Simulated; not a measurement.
# Zr4B4Co4, a composed functional: a self-consistent calculation at fixed positions

Program: an electronic-structure code (development build), plane waves with its own PAW datasets. The cell is a known structure type with other elements put in, at an estimated volume. It was generated, and needn't be a real material.

## Input

Lengths are in Å, energies in eV and positions fractional. Keys for the starting density, mixing and convergence are left out.

```yaml
crystal:
  lattice:
    - [5.870138, 0.0, 0.0]
    - [0.0, 3.304701, 0.0]
    - [0.0, 0.0, 6.783225]
  atoms:
    - { symbol: Zr, position: [0.0271, 0.25, 0.1733] }
    - { symbol: Zr, position: [0.4729, 0.75, 0.6733] }
    - { symbol: Zr, position: [0.5271, 0.25, 0.3267] }
    - { symbol: Zr, position: [0.9729, 0.75, 0.8267] }
    - { symbol: B, position: [0.2705, 0.25, 0.8614] }
    - { symbol: B, position: [0.2295, 0.75, 0.3614] }
    - { symbol: B, position: [0.7705, 0.25, 0.6386] }
    - { symbol: B, position: [0.7295, 0.75, 0.1386] }
    - { symbol: Co, position: [0.1478, 0.25, 0.5556] }
    - { symbol: Co, position: [0.3522, 0.75, 0.0556] }
    - { symbol: Co, position: [0.6478, 0.25, 0.9444] }
    - { symbol: Co, position: [0.8522, 0.75, 0.4444] }
kpoints:
  mp_grid: { grid: [3, 5, 3], shift: [0.0, 0.5, 0.5] }
magnetization:
  spin_polarized: false
scf:
  occupations: { method: fermi_dirac }
  lower_state_search: "off"
hamiltonian:
  pseudopotentials: { kind: paw }
  xc: { exchange: { pbe: 0.29, rpw86: 0.71 }, correlation: pbe }
basis:
  ecutwfc: 420
```

## Result

- Free energy: -38061.1681 eV per cell, -3171.7640 eV per atom (its zero depends on the PAW datasets)
- Energy extrapolated to zero smearing: -38061.0230 eV per cell
- Valence electrons: 128
- k-points at the start of the run: 12
- Spin: not polarised

Electrons near each atom are the smooth valence density's integral over a sphere (radii in Å: Zr 1.40, B 1.15, Co 1.39). The spheres may overlap, only waves up to 11 Å⁻¹ are summed, and the values aren't ionic charges.

| Atom | Electrons |
|---|---|
| Zr 1 | 10.60 |
| Zr 2 | 10.60 |
| Zr 3 | 10.60 |
| Zr 4 | 10.60 |
| B 5 | 3.11 |
| B 6 | 3.11 |
| B 7 | 3.11 |
| B 8 | 3.11 |
| Co 9 | 17.39 |
| Co 10 | 17.39 |
| Co 11 | 17.39 |
| Co 12 | 17.39 |

Long-wave Fourier components of the smooth valence density, as its integral over the cell times exp(-iG·r), in electrons:

| h k l | d, Å | Re | Im |
|---|---|---|---|
| 1 0 1 | 4.439 | -18.2 | 0.00 |
| 1 0 -1 | 4.439 | -18.2 | 0.00 |
| 0 0 2 | 3.392 | 24.2 | 0.00 |
| 0 1 1 | 2.971 | 0.65 | 0.00 |
| 0 1 -1 | 2.971 | -0.65 | 0.00 |
| 1 0 2 | 2.937 | -23.5 | 0.00 |
| 1 0 -2 | 2.937 | 23.5 | 0.00 |
| 2 0 0 | 2.935 | 2.32 | 0.00 |
| 2 0 1 | 2.694 | 8.49 | 0.00 |
| 2 0 -1 | 2.694 | -8.49 | 0.00 |
| 1 1 1 | 2.651 | 31.0 | 0.00 |
| 1 1 -1 | 2.651 | 31.0 | 0.00 |
| 1 -1 1 | 2.651 | -31.0 | 0.00 |
| 1 -1 -1 | 2.651 | -31.0 | 0.00 |

This state isn't known to be the ground state.
